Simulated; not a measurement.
# Sr2Be2O8, r2SCAN: a self-consistent calculation at fixed positions

Program: an electronic-structure code (development build), plane waves with its own PAW datasets. The cell is a known structure type with other elements put in, then strained and with its atoms displaced. It was generated, and needn't be a real material.

## Input

Lengths are in Å, energies in eV and positions fractional. Keys for the starting density, mixing and convergence are left out.

```yaml
crystal:
  lattice:
    - [-0.001464, 4.846762, 0.000977]
    - [4.864067, -0.001464, 0.002377]
    - [2.428469, 2.421485, -5.755186]
  atoms:
    - { symbol: Sr, position: [0.848642, 0.65565, 0.747907] }
    - { symbol: Sr, position: [0.141109, 0.398923, 0.261792] }
    - { symbol: Be, position: [0.384976, 0.109444, 0.736373] }
    - { symbol: Be, position: [0.625308, 0.846136, 0.255556] }
    - { symbol: O, position: [0.156593, 0.265993, 0.92697] }
    - { symbol: O, position: [0.774236, 0.922817, 0.421666] }
    - { symbol: O, position: [0.453348, 0.796265, 0.913222] }
    - { symbol: O, position: [0.312198, 0.660447, 0.400745] }
    - { symbol: O, position: [0.850584, 0.698346, 0.080395] }
    - { symbol: O, position: [0.220565, 0.03573, 0.616308] }
    - { symbol: O, position: [0.575427, 0.235166, 0.065842] }
    - { symbol: O, position: [0.722253, 0.338764, 0.600649] }
kpoints:
  mp_grid: { grid: [4, 4, 3], shift: [0.5, 0.0, 0.5] }
magnetization:
  spin_polarized: false
scf:
  occupations: { method: fermi_dirac }
  lower_state_search: "off"
hamiltonian:
  pseudopotentials: { kind: paw }
  xc: r2scan
basis:
  ecutwfc: 500
```

## Result

- Free energy: -11834.7548 eV per cell, -986.2296 eV per atom (its zero depends on the PAW datasets)
- Energy extrapolated to zero smearing: -11834.5109 eV per cell
- Valence electrons: 72
- k-points at the start of the run: 24
- Spin: not polarised

Electrons near each atom are the smooth valence density's integral over a sphere (radii in Å: Sr 1.40, Be 1.31, O 0.95). The spheres may overlap, only waves up to 11 Å⁻¹ are summed, and the values aren't ionic charges.

| Atom | Electrons |
|---|---|
| Sr 1 | 8.55 |
| Sr 2 | 8.37 |
| Be 3 | 4.55 |
| Be 4 | 4.00 |
| O 5 | 5.36 |
| O 6 | 5.48 |
| O 7 | 5.54 |
| O 8 | 5.59 |
| O 9 | 5.50 |
| O 10 | 5.59 |
| O 11 | 5.39 |
| O 12 | 5.49 |

Long-wave Fourier components of the smooth valence density, as its integral over the cell times exp(-iG·r), in electrons:

| h k l | d, Å | Re | Im |
|---|---|---|---|
| 0 0 1 | 5.757 | 0.75 | 1.61 |
| 0 1 0 | 4.482 | -3.87 | 2.72 |
| 0 1 1 | 4.479 | -4.17 | 2.42 |
| 1 0 0 | 4.468 | 1.87 | 1.37 |
| 1 0 1 | 4.466 | -6.19 | -0.29 |
| 1 -1 0 | 3.434 | 1.30 | -0.47 |
| 1 1 1 | 3.432 | 2.43 | -0.64 |
| 0 1 -1 | 3.014 | -2.83 | -4.82 |
| 0 1 2 | 3.011 | -2.71 | -1.50 |
| 1 0 -1 | 3.009 | -0.15 | 0.38 |
| 1 0 2 | 3.008 | 2.12 | 0.21 |
| 1 -1 1 | 2.950 | 13.9 | -0.69 |
| 1 1 0 | 2.949 | -9.66 | -1.07 |
| 1 -1 -1 | 2.949 | -9.73 | -2.91 |

This state isn't known to be the ground state.
